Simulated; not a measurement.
# Ti2Nd2Ge2, r2SCAN: a self-consistent calculation at fixed positions

Program: an electronic-structure code (development build), plane waves with its own PAW datasets. The cell is a known structure type with other elements put in, at an estimated volume. It was generated, and needn't be a real material.

## Input

Lengths are in Å, energies in eV and positions fractional. Keys for the starting density, mixing and convergence are left out.

```yaml
crystal:
  lattice:
    - [4.080667, 0.0, 0.0]
    - [0.0, 4.080667, 0.0]
    - [0.0, 0.0, 7.802529]
  atoms:
    - { symbol: Ti, position: [0.75, 0.25, 0.0] }
    - { symbol: Ti, position: [0.25, 0.75, 0.0] }
    - { symbol: Nd, position: [0.25, 0.25, 0.65] }
    - { symbol: Nd, position: [0.75, 0.75, 0.35] }
    - { symbol: Ge, position: [0.25, 0.25, 0.222] }
    - { symbol: Ge, position: [0.75, 0.75, 0.778] }
kpoints:
  mp_grid: { grid: [5, 5, 3], shift: [0.5, 0.5, 0.5] }
magnetization:
  spin_polarized: false
scf:
  occupations: { method: fermi_dirac }
hamiltonian:
  pseudopotentials: { kind: paw }
  xc: r2scan
basis:
  ecutwfc: 500
```

## Result

- Free energy: -28303.5087 eV per cell, -4717.2515 eV per atom (its zero depends on the PAW datasets)
- Energy extrapolated to zero smearing: -28303.1096 eV per cell
- Valence electrons: 80
- k-points at the start of the run: 38 (the crystal's symmetry wasn't imposed)
- Spin: not polarised

Electrons near each atom are the smooth valence density's integral over a sphere (radii in Å: Ti 1.40, Nd 1.40, Ge 1.40). The spheres may overlap, only waves up to 11 Å⁻¹ are summed, and the values aren't ionic charges.

| Atom | Electrons |
|---|---|
| Ti 1 | 10.90 |
| Ti 2 | 10.90 |
| Nd 3 | 11.55 |
| Nd 4 | 11.55 |
| Ge 5 | 13.22 |
| Ge 6 | 13.22 |

Long-wave Fourier components of the smooth valence density, as its integral over the cell times exp(-iG·r), in electrons:

| h k l | d, Å | Re | Im |
|---|---|---|---|
| 0 0 1 | 7.803 | 12.3 | 0.00 |
| 0 0 2 | 3.901 | -8.90 | 0.00 |
| 0 1 1 | 3.616 | -8.17 | 0.00 |
| 0 1 -1 | 3.616 | 8.17 | 0.00 |
| 1 0 1 | 3.616 | -8.15 | -0.01 |
| 1 0 -1 | 3.616 | 8.15 | 0.01 |
| 1 1 0 | 2.885 | -17.4 | 0.00 |
| 1 -1 0 | 2.885 | 17.4 | 0.00 |
| 0 1 2 | 2.820 | -17.8 | 0.00 |
| 0 1 -2 | 2.820 | 17.8 | 0.00 |
| 1 0 2 | 2.820 | -17.8 | 0.01 |
| 1 0 -2 | 2.820 | 17.8 | -0.01 |
| 1 1 1 | 2.706 | 16.7 | 0.01 |
| 1 1 -1 | 2.706 | 16.7 | 0.01 |

This state isn't known to be the ground state.
